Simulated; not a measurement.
# NiV2Se4, PBE: a self-consistent calculation at fixed positions

Program: an electronic-structure code (development build), plane waves with its own PAW datasets. The cell is strained, with displaced atoms. It was generated, and needn't be a real material.

## Input

Lengths are in Å, energies in eV and positions fractional. Keys for the starting density, mixing and convergence are left out.

```yaml
crystal:
  lattice:
    - [0.008691, 3.510499, 0.005145]
    - [3.156824, -1.747484, 0.000814]
    - [0.298486, -0.01652, -12.131505]
  atoms:
    - { symbol: Ni, position: [0.008261, 0.006295, 0.999132] }
    - { symbol: V, position: [0.945333, 0.90561, 0.742581] }
    - { symbol: V, position: [0.031072, 0.082052, 0.259629] }
    - { symbol: Se, position: [0.322466, 0.656001, 0.638288] }
    - { symbol: Se, position: [0.657233, 0.324368, 0.364582] }
    - { symbol: Se, position: [0.336885, 0.670296, 0.109491] }
    - { symbol: Se, position: [0.665036, 0.318472, 0.888354] }
kpoints:
  mp_grid: { grid: [6, 6, 2], shift: [0.0, 0.0, 0.0] }
magnetization:
  spin_polarized: false
scf:
  occupations: { method: fermi_dirac, width: 0.1229 }
  lower_state_search: "off"
hamiltonian:
  pseudopotentials: { kind: paw }
  xc: pbe
basis:
  ecutwfc: 420
```

## Result

- Free energy: -33543.6113 eV per cell, -4791.9445 eV per atom (its zero depends on the PAW datasets)
- Energy extrapolated to zero smearing: -33543.4054 eV per cell
- Valence electrons: 108
- k-points at the start of the run: 40
- Spin: not polarised

Electrons near each atom are the smooth valence density's integral over a sphere (radii in Å: Ni 1.38, V 1.40, Se 1.40). The spheres may overlap, only waves up to 11 Å⁻¹ are summed, and the values aren't ionic charges.

| Atom | Electrons |
|---|---|
| Ni 1 | 17.81 |
| V 2 | 12.27 |
| V 3 | 12.24 |
| Se 4 | 15.21 |
| Se 5 | 15.21 |
| Se 6 | 15.15 |
| Se 7 | 15.17 |

Long-wave Fourier components of the smooth valence density, as its integral over the cell times exp(-iG·r), in electrons:

| h k l | d, Å | Re | Im |
|---|---|---|---|
| 0 0 1 | 12.132 | 19.9 | 0.45 |
| 0 0 2 | 6.066 | -5.09 | 0.64 |
| 0 0 3 | 4.044 | 27.5 | -0.66 |
| 0 1 0 | 3.160 | 7.13 | -1.04 |
| 0 1 1 | 3.076 | 1.77 | -0.95 |
| 1 0 0 | 3.075 | 7.69 | -0.13 |
| 1 -1 0 | 3.062 | 7.09 | 0.87 |
| 0 1 -1 | 3.041 | 23.3 | 0.70 |
| 0 0 4 | 3.033 | -11.3 | 0.04 |
| 1 0 1 | 2.987 | 9.08 | 0.16 |
| 1 -1 -1 | 2.979 | 8.73 | 0.74 |
| 1 0 -1 | 2.975 | 13.2 | -1.06 |
| 1 -1 1 | 2.959 | 12.9 | -0.03 |
| 0 1 2 | 2.830 | 36.8 | 0.97 |

This state isn't known to be the ground state.
